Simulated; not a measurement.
# Si2LuPt2, r2SCAN0: a self-consistent calculation at fixed positions

Program: an electronic-structure code (development build), plane waves with its own PAW datasets. The cell is strained, with displaced atoms. It was generated, and needn't be a real material.

## Input

Lengths are in Å, energies in eV and positions fractional. Keys for the starting density, mixing and convergence are left out.

```yaml
crystal:
  lattice:
    - [0.045978, 4.115988, -0.056913]
    - [4.209388, 0.045978, 0.079954]
    - [2.030662, 2.150045, -4.987753]
  atoms:
    - { symbol: Si, position: [0.377858, 0.376255, 0.22966] }
    - { symbol: Si, position: [0.637662, 0.633428, 0.754577] }
    - { symbol: Lu, position: [0.015287, 0.999161, 0.978846] }
    - { symbol: Pt, position: [0.780517, 0.254795, 0.497223] }
    - { symbol: Pt, position: [0.230785, 0.744633, 0.482221] }
kpoints:
  mp_grid: { grid: [3, 3, 2], shift: [0, 0, 0] }
magnetization:
  spin_polarized: false
scf:
  occupations: { method: cold, width: 0.0633 }
hamiltonian:
  pseudopotentials: { kind: paw }
  xc: r2scan0
basis:
  ecutwfc: 500
```

## Result

The hybrid ran on the mesh above. Its free energy and density were then corrected to a 5×5×4 mesh, by adding the change that an r2SCAN run showed between the two meshes.

- Free energy: -41088.4890 eV per cell, -8217.6978 eV per atom (its zero depends on the PAW datasets)
- Valence electrons: 69
- k-points at the start of the run: 10
- Spin: not polarised

Electrons near each atom are the smooth valence density's integral over a sphere (radii in Å: Si 1.40, Lu 1.40, Pt 1.40). The spheres may overlap, only waves up to 11 Å⁻¹ are summed, and the values aren't ionic charges.

| Atom | Electrons |
|---|---|
| Si 1 | 3.85 |
| Si 2 | 3.85 |
| Lu 3 | 22.70 |
| Pt 4 | 17.33 |
| Pt 5 | 17.34 |

Long-wave Fourier components of the smooth valence density, as its integral over the cell times exp(-iG·r), in electrons:

| h k l | d, Å | Re | Im |
|---|---|---|---|
| 0 0 1 | 4.995 | -8.18 | 0.93 |
| 0 1 0 | 3.932 | 16.1 | 0.19 |
| 1 0 1 | 3.842 | 11.1 | 0.55 |
| 0 1 1 | 3.824 | 18.4 | 2.75 |
| 1 0 0 | 3.767 | 20.7 | -1.87 |
| 1 1 1 | 2.975 | -1.99 | -0.01 |
| 1 -1 0 | 2.908 | -2.46 | -0.94 |
| 0 1 -1 | 2.662 | 16.3 | -2.08 |
| 1 0 2 | 2.625 | 20.9 | 3.13 |
| 1 -1 1 | 2.566 | 33.8 | 0.98 |
| 1 1 0 | 2.564 | 33.5 | -2.00 |
| 0 1 2 | 2.563 | 13.2 | 3.89 |
| 1 0 -1 | 2.553 | 13.7 | -3.37 |
| 1 1 2 | 2.548 | 32.9 | 4.37 |

This state isn't known to be the ground state.
